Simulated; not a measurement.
# Al3C3N, r2SCAN: a self-consistent calculation at fixed positions

Program: an electronic-structure code (development build), plane waves with its own PAW datasets. The cell is a crystal's, with a point defect. It was generated, and needn't be a real material.

## Input

Lengths are in Å, energies in eV and positions fractional. Keys for the starting density, mixing and convergence are left out.

```yaml
crystal:
  lattice:
    - [-0.031491, -1.796448, 2.800037]
    - [0.700468, -1.483359, -2.702972]
    - [8.243753, -0.102415, -0.154348]
  atoms:
    - { symbol: Al, position: [0.292897, 0.608231, 0.109861] }
    - { symbol: C, position: [0.233888, 0.441285, 0.346211] }
    - { symbol: Al, position: [0.891869, 0.749605, 0.38505] }
    - { symbol: Al, position: [0.712336, 0.41883, 0.887279] }
    - { symbol: C, position: [0.784184, 0.540941, 0.659686] }
    - { symbol: C, position: [0.022854, 0.019205, 0.992816] }
    - { symbol: "N", position: [0.119374, 0.251453, 0.608668] }
kpoints:
  mp_grid: { grid: [6, 7, 3], shift: [0.5, 0.5, 0.5] }
magnetization:
  spin_polarized: false
scf:
  occupations: { method: gaussian, width: 0.0152 }
  lower_state_search: "off"
hamiltonian:
  pseudopotentials: { kind: paw }
  xc: r2scan
basis:
  ecutwfc: 500
```

## Result

- Free energy: -2754.4520 eV per cell, -393.4931 eV per atom (its zero depends on the PAW datasets)
- Energy extrapolated to zero smearing: -2754.4518 eV per cell
- Valence electrons: 26
- k-points at the start of the run: 63
- Spin: not polarised

Electrons near each atom are the smooth valence density's integral over a sphere (radii in Å: Al 1.40, C 1.06, N 1.02). The spheres may overlap, only waves up to 11 Å⁻¹ are summed, and the values aren't ionic charges.

| Atom | Electrons |
|---|---|
| Al 1 | 3.00 |
| C 2 | 4.15 |
| Al 3 | 3.13 |
| Al 4 | 3.13 |
| C 5 | 3.67 |
| C 6 | 4.06 |
| N 7 | 4.46 |

Long-wave Fourier components of the smooth valence density, as its integral over the cell times exp(-iG·r), in electrons:

| h k l | d, Å | Re | Im |
|---|---|---|---|
| 0 0 1 | 7.948 | -2.27 | 1.60 |
| 0 0 2 | 3.974 | 1.89 | -2.05 |
| 1 0 0 | 2.921 | 5.63 | -2.47 |
| 1 0 1 | 2.847 | -2.90 | 2.80 |
| 0 1 1 | 2.786 | 5.55 | 2.06 |
| 1 -1 0 | 2.737 | 4.97 | 1.90 |
| 1 -1 -1 | 2.731 | -2.49 | -2.57 |
| 0 1 0 | 2.693 | -2.40 | -3.17 |
| 0 0 3 | 2.649 | 7.60 | 2.39 |
| 1 0 -1 | 2.648 | 2.51 | -0.17 |
| 0 1 2 | 2.569 | 2.08 | -0.64 |
| 1 0 2 | 2.490 | 3.39 | -2.41 |
| 1 -1 1 | 2.465 | 2.05 | -0.76 |
| 1 -1 -2 | 2.452 | 3.16 | 1.54 |

This state isn't known to be the ground state.
